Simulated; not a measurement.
# Rb2KCrF6, r2SCAN: a self-consistent calculation at fixed positions

Program: an electronic-structure code (development build), plane waves with its own PAW datasets. The cell is a known structure type with other elements put in, at an estimated volume. It was generated, and needn't be a real material.

## Input

Lengths are in Å, energies in eV and positions fractional. Keys for the starting density, mixing and convergence are left out.

```yaml
crystal:
  lattice:
    - [0.0, 4.29177, 4.29177]
    - [4.29177, 0.0, 4.29177]
    - [4.29177, 4.29177, 0.0]
  atoms:
    - { symbol: Rb, position: [0.25, 0.25, 0.25] }
    - { symbol: Rb, position: [0.75, 0.75, 0.75] }
    - { symbol: K, position: [0.5, 0.5, 0.5] }
    - { symbol: Cr, position: [0.0, 0.0, 0.0] }
    - { symbol: F, position: [0.77, 0.23, 0.23] }
    - { symbol: F, position: [0.23, 0.77, 0.23] }
    - { symbol: F, position: [0.23, 0.77, 0.77] }
    - { symbol: F, position: [0.77, 0.23, 0.77] }
    - { symbol: F, position: [0.23, 0.23, 0.77] }
    - { symbol: F, position: [0.77, 0.77, 0.23] }
kpoints:
  mp_grid: { grid: [4, 4, 4], shift: [0.0, 0.0, 0.0] }
magnetization:
  spin_polarized: false
scf:
  occupations: { method: fermi_dirac, width: 0.1369 }
  lower_state_search: "off"
hamiltonian:
  pseudopotentials: { kind: paw }
  xc: r2scan
basis:
  ecutwfc: 500
```

## Result

- Free energy: -16350.3060 eV per cell, -1635.0306 eV per atom (its zero depends on the PAW datasets)
- Energy extrapolated to zero smearing: -16350.0232 eV per cell
- Valence electrons: 83
- k-points at the start of the run: 8
- Spin: not polarised

Electrons near each atom are the smooth valence density's integral over a sphere (radii in Å: Rb 1.40, K 1.40, Cr 1.40, F 0.96). The spheres may overlap, only waves up to 11 Å⁻¹ are summed, and the values aren't ionic charges.

| Atom | Electrons |
|---|---|
| Rb 1 | 7.46 |
| Rb 2 | 7.46 |
| K 3 | 8.11 |
| Cr 4 | 13.78 |
| F 5 | 6.74 |
| F 6 | 6.74 |
| F 7 | 6.74 |
| F 8 | 6.74 |
| F 9 | 6.74 |
| F 10 | 6.74 |

Long-wave Fourier components of the smooth valence density, as its integral over the cell times exp(-iG·r), in electrons:

| h k l | d, Å | Re | Im |
|---|---|---|---|
| 0 0 1 | 4.956 | 9.43 | 0.00 |
| 0 1 0 | 4.956 | 9.43 | 0.00 |
| 1 0 0 | 4.956 | 9.43 | 0.00 |
| 1 1 1 | 4.956 | 9.43 | 0.00 |
| 0 1 1 | 4.292 | 18.8 | 0.00 |
| 1 0 1 | 4.292 | 18.8 | 0.00 |
| 1 1 0 | 4.292 | 18.8 | 0.00 |
| 1 2 1 | 3.035 | 12.4 | 0.00 |
| 2 1 1 | 3.035 | 12.4 | 0.00 |
| 0 1 -1 | 3.035 | 12.4 | 0.00 |
| 1 0 -1 | 3.035 | 12.4 | 0.00 |
| 1 1 2 | 3.035 | 12.4 | 0.00 |
| 1 -1 0 | 3.035 | 12.4 | 0.00 |
| 0 1 2 | 2.588 | 2.75 | 0.00 |

This state isn't known to be the ground state.
